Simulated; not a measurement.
# HF6Li8, PBE: a self-consistent calculation at fixed positions

Program: an electronic-structure code (development build), plane waves with its own PAW datasets. The cell is a slab in vacuum. It was generated, and needn't be a real material.

## Input

Lengths are in Å, energies in eV and positions fractional. Keys for the starting density, mixing and convergence are left out.

```yaml
crystal:
  lattice:
    - [5.458814, 0.0, 0.0]
    - [-2.740865, 15.159579, 0.0]
    - [0.0, 0.0, 9.753755]
  atoms:
    - { symbol: H, position: [0.875957, 0.763199, 0.106442] }
    - { symbol: F, position: [0.372481, 0.073499, 0.02024] }
    - { symbol: F, position: [0.933624, 0.160718, 0.138651] }
    - { symbol: F, position: [0.648772, 0.617252, 0.097812] }
    - { symbol: F, position: [0.550487, 0.801313, 0.022483] }
    - { symbol: F, position: [0.78547, 0.34705, 0.055906] }
    - { symbol: F, position: [0.107146, 0.875378, 0.107989] }
    - { symbol: Li, position: [0.374873, 0.635391, 0.021852] }
    - { symbol: Li, position: [0.619845, 0.217296, 0.010602] }
    - { symbol: Li, position: [0.456662, 0.504798, 0.05603] }
    - { symbol: Li, position: [0.713977, 0.055175, 0.078559] }
    - { symbol: Li, position: [0.941999, 0.574932, 0.128192] }
    - { symbol: Li, position: [0.497667, 0.371441, 0.017583] }
    - { symbol: Li, position: [0.082736, 0.439307, 0.120599] }
    - { symbol: Li, position: [0.731771, 0.924561, 0.093888] }
kpoints:
  mp_grid: { grid: [4, 2, 1], shift: [0.5, 0.5, 0.0] }
magnetization:
  spin_polarized: false
scf:
  occupations: { method: fermi_dirac }
  lower_state_search: "off"
hamiltonian:
  pseudopotentials: { kind: paw }
  xc: pbe
basis:
  ecutwfc: 420
```

## Result

- Free energy: -6503.6874 eV per cell, -433.5792 eV per atom (its zero depends on the PAW datasets)
- Energy extrapolated to zero smearing: -6503.6106 eV per cell
- Valence electrons: 67
- k-points at the start of the run: 4
- Spin: not polarised

Electrons near each atom are the smooth valence density's integral over a sphere (radii in Å: H 0.66, F 0.96, Li 1.40). The spheres may overlap, only waves up to 11 Å⁻¹ are summed, and the values aren't ionic charges.

| Atom | Electrons |
|---|---|
| H 1 | 0.36 |
| F 2 | 6.62 |
| F 3 | 6.63 |
| F 4 | 6.71 |
| F 5 | 6.58 |
| F 6 | 6.69 |
| F 7 | 6.53 |
| Li 8 | 3.16 |
| Li 9 | 2.39 |
| Li 10 | 3.01 |
| Li 11 | 2.81 |
| Li 12 | 2.86 |
| Li 13 | 3.31 |
| Li 14 | 2.67 |
| Li 15 | 2.34 |

Long-wave Fourier components of the smooth valence density, as its integral over the cell times exp(-iG·r), in electrons:

| h k l | d, Å | Re | Im |
|---|---|---|---|
| 0 1 0 | 15.160 | 2.14 | 0.47 |
| 0 0 1 | 9.754 | 55.9 | -27.1 |
| 0 1 1 | 8.203 | 2.32 | 0.18 |
| 0 1 -1 | 8.203 | 1.30 | 1.07 |
| 0 2 0 | 7.580 | -0.27 | -1.96 |
| 0 2 1 | 5.985 | -2.96 | -1.20 |
| 0 2 -1 | 5.985 | 1.90 | 0.55 |
| 1 -1 0 | 5.373 | -1.00 | 0.18 |
| 1 0 0 | 5.372 | -5.83 | 11.1 |
| 0 3 0 | 5.053 | -6.02 | -1.65 |
| 0 0 2 | 4.877 | 30.9 | -39.0 |
| 1 -2 0 | 4.804 | -0.90 | -12.4 |
| 1 1 0 | 4.801 | 6.85 | -13.1 |
| 1 -1 1 | 4.706 | -0.29 | -2.41 |

This state isn't known to be the ground state.
